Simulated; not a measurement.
# Na2As4In2Rb4, a composed functional: a self-consistent calculation at fixed positions

Program: an electronic-structure code (development build), plane waves with its own PAW datasets. The cell is a known structure type with other elements put in, at an estimated volume, with no exact symmetry. It was generated, and needn't be a real material.

## Input

Lengths are in Å, energies in eV and positions fractional. Keys for the starting density, mixing and convergence are left out.

```yaml
crystal:
  lattice:
    - [0.01951851, -0.01995727, 7.01736775]
    - [6.88420173, -0.00820381, 0.01948405]
    - [3.4230799, 7.80546971, -3.52143343]
  atoms:
    - { symbol: Na, position: [0.19079, 0.065908, 0.947404] }
    - { symbol: Na, position: [0.735997, 0.028701, 0.987254] }
    - { symbol: As, position: [0.587231, 0.579222, 0.241762] }
    - { symbol: As, position: [0.372244, 0.39777, 0.776957] }
    - { symbol: As, position: [0.889142, 0.819644, 0.772231] }
    - { symbol: As, position: [0.058271, 0.170937, 0.173952] }
    - { symbol: In, position: [0.760368, 0.471276, 0.024047] }
    - { symbol: In, position: [0.227748, 0.516462, 0.047055] }
    - { symbol: Rb, position: [0.8262, 0.395189, 0.634937] }
    - { symbol: Rb, position: [0.17885, 0.517627, 0.411082] }
    - { symbol: Rb, position: [0.626429, 0.0872, 0.348395] }
    - { symbol: Rb, position: [0.325131, 0.933083, 0.647216] }
kpoints:
  mp_grid: { grid: [3, 3, 3], shift: [0.5, 0.0, 0.0] }
magnetization:
  spin_polarized: false
scf:
  occupations: { method: methfessel_paxton, width: 0.026 }
  lower_state_search: "off"
hamiltonian:
  pseudopotentials: { kind: paw }
  xc: { exchange: b88, correlation: pbe }
basis:
  ecutwfc: 420
```

## Result

- Free energy: -46802.5893 eV per cell, -3900.2158 eV per atom (its zero depends on the PAW datasets)
- Energy extrapolated to zero smearing: -46802.5893 eV per cell
- Valence electrons: 140
- k-points at the start of the run: 14
- Spin: not polarised

Electrons near each atom are the smooth valence density's integral over a sphere (radii in Å: Na 1.40, As 1.40, In 1.40, Rb 1.40). The spheres may overlap, only waves up to 11 Å⁻¹ are summed, and the values aren't ionic charges.

| Atom | Electrons |
|---|---|
| Na 1 | 8.31 |
| Na 2 | 8.31 |
| As 3 | 14.00 |
| As 4 | 13.98 |
| As 5 | 13.92 |
| As 6 | 14.13 |
| In 7 | 11.42 |
| In 8 | 11.42 |
| Rb 9 | 7.50 |
| Rb 10 | 7.52 |
| Rb 11 | 7.50 |
| Rb 12 | 7.48 |

Long-wave Fourier components of the smooth valence density, as its integral over the cell times exp(-iG·r), in electrons:

| h k l | d, Å | Re | Im |
|---|---|---|---|
| 0 0 1 | 7.800 | 30.1 | 1.21 |
| 1 0 -1 | 6.413 | 4.33 | -2.87 |
| 1 0 0 | 6.386 | 4.64 | 0.40 |
| 0 1 0 | 6.303 | -17.5 | -11.4 |
| 0 1 1 | 6.293 | -11.6 | 1.18 |
| 1 1 0 | 4.928 | 4.92 | 0.98 |
| 1 -1 -1 | 4.901 | -1.55 | 0.22 |
| 1 0 -2 | 4.189 | 9.38 | 6.70 |
| 1 1 -1 | 4.177 | 29.1 | 3.60 |
| 1 0 1 | 4.166 | 13.0 | 4.26 |
| 1 1 1 | 4.155 | -21.4 | -9.46 |
| 0 1 -1 | 4.154 | 6.33 | -14.9 |
| 1 -1 -2 | 4.154 | -38.7 | -0.75 |
| 1 -1 0 | 4.145 | 24.7 | 6.25 |

This state isn't known to be the ground state.
